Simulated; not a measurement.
# Ru3B2Ga, PBE: a self-consistent calculation at fixed positions

Program: an electronic-structure code (development build), plane waves with its own PAW datasets. The cell is a known structure type with other elements put in, then strained and with its atoms displaced. It was generated, and needn't be a real material.

## Input

Lengths are in Å, energies in eV and positions fractional. Keys for the starting density, mixing and convergence are left out.

```yaml
crystal:
  lattice:
    - [2.568799, 4.438604, -0.00597]
    - [-2.927531, 4.645718, 0.009099]
    - [-0.008155, 0.000978, 2.867601]
  atoms:
    - { symbol: Ru, position: [0.49562, 0.469942, 0.518745] }
    - { symbol: Ru, position: [0.538253, 0.980128, 0.472841] }
    - { symbol: Ru, position: [0.042155, 0.450145, 0.562684] }
    - { symbol: B, position: [0.337582, 0.338412, 0.98608] }
    - { symbol: B, position: [0.686455, 0.646605, 0.944956] }
    - { symbol: Ga, position: [0.031246, 0.996974, 0.943072] }
kpoints:
  mp_grid: { grid: [4, 4, 6], shift: [0.5, 0.0, 0.0] }
magnetization:
  spin_polarized: false
scf:
  occupations: { method: fermi_dirac }
  lower_state_search: "off"
hamiltonian:
  pseudopotentials: { kind: paw }
  xc: pbe
basis:
  ecutwfc: 420
```

## Result

- Free energy: -21728.5790 eV per cell, -3621.4298 eV per atom (its zero depends on the PAW datasets)
- Energy extrapolated to zero smearing: -21728.5010 eV per cell
- Valence electrons: 67
- k-points at the start of the run: 48
- Spin: not polarised

Electrons near each atom are the smooth valence density's integral over a sphere (radii in Å: Ru 1.40, B 1.15, Ga 1.40). The spheres may overlap, only waves up to 11 Å⁻¹ are summed, and the values aren't ionic charges.

| Atom | Electrons |
|---|---|
| Ru 1 | 16.00 |
| Ru 2 | 15.48 |
| Ru 3 | 16.07 |
| B 4 | 4.11 |
| B 5 | 3.29 |
| Ga 6 | 11.80 |

Long-wave Fourier components of the smooth valence density, as its integral over the cell times exp(-iG·r), in electrons:

| h k l | d, Å | Re | Im |
|---|---|---|---|
| 0 1 0 | 4.861 | -3.78 | -4.78 |
| 1 0 0 | 4.540 | -4.09 | -2.64 |
| 1 1 0 | 4.532 | -4.26 | 1.77 |
| 0 0 1 | 2.868 | -16.0 | 6.82 |
| 1 -1 0 | 2.742 | 3.81 | 4.53 |
| 1 2 0 | 2.737 | 2.15 | -1.85 |
| 2 1 0 | 2.564 | 1.41 | -6.31 |
| 0 1 1 | 2.475 | 14.4 | 0.15 |
| 0 1 -1 | 2.464 | 12.2 | 5.34 |
| 0 2 0 | 2.430 | 28.1 | 9.59 |
| 1 0 -1 | 2.429 | 13.2 | -6.96 |
| 1 1 1 | 2.424 | 14.4 | -1.64 |
| 1 1 -1 | 2.423 | 12.8 | -5.10 |
| 1 0 1 | 2.420 | 16.0 | 4.56 |

This state isn't known to be the ground state.
